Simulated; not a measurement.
# ZrC, r2SCANh: a self-consistent calculation at fixed positions

Program: an electronic-structure code (development build), plane waves with its own PAW datasets. The cell matches entry 1539492 of the Crystallography Open Database, at 1.037 times its volume per atom.

## Input

Lengths are in Å, energies in eV and positions fractional. Keys for the starting density, mixing and convergence are left out.

```yaml
crystal:
  lattice:
    - [0.0, 2.393558, 2.393558]
    - [2.393558, 0.0, 2.393558]
    - [2.393558, 2.393558, 0.0]
  atoms:
    - { symbol: Zr, position: [0.0, 0.0, 0.0] }
    - { symbol: C, position: [0.5, 0.5, 0.5] }
kpoints:
  mp_grid: { grid: [4, 4, 4], shift: [0, 0, 0] }
magnetization:
  spin_polarized: false
scf:
  occupations: { method: gaussian, width: 0.245 }
hamiltonian:
  pseudopotentials: { kind: paw }
  xc: r2scanh
basis:
  ecutwfc: 500
```

## Result

The hybrid ran on the mesh above. Its free energy and density were then corrected to a 6×6×6 mesh, by adding the change that an r2SCAN run showed between the two meshes.

- Free energy: -4448.3173 eV per cell, -2224.1586 eV per atom (its zero depends on the PAW datasets)
- Valence electrons: 16
- k-points at the start of the run: 8
- Spin: not polarised

Electrons near each atom are the smooth valence density's integral over a sphere (radii in Å: Zr 1.40, C 1.06). The spheres may overlap, only waves up to 11 Å⁻¹ are summed, and the values aren't ionic charges.

| Atom | Electrons |
|---|---|
| Zr 1 | 10.09 |
| C 2 | 3.80 |

Long-wave Fourier components of the smooth valence density, as its integral over the cell times exp(-iG·r), in electrons:

| h k l | d, Å | Re | Im |
|---|---|---|---|
| 0 0 1 | 2.764 | 3.09 | 0.00 |
| 0 1 0 | 2.764 | 3.09 | 0.00 |
| 1 0 0 | 2.764 | 3.09 | 0.00 |
| 1 1 1 | 2.764 | 3.09 | 0.00 |
| 0 1 1 | 2.394 | 6.11 | 0.00 |
| 1 0 1 | 2.394 | 6.11 | 0.00 |
| 1 1 0 | 2.394 | 6.11 | 0.00 |
| 0 1 -1 | 1.692 | 2.78 | 0.00 |
| 1 0 -1 | 1.692 | 2.78 | 0.00 |
| 1 1 2 | 1.692 | 2.78 | 0.00 |
| 1 2 1 | 1.692 | 2.78 | 0.00 |
| 1 -1 0 | 1.692 | 2.78 | 0.00 |
| 2 1 1 | 1.692 | 2.78 | 0.00 |
| 0 1 2 | 1.443 | 0.94 | 0.00 |

This state isn't known to be the ground state.
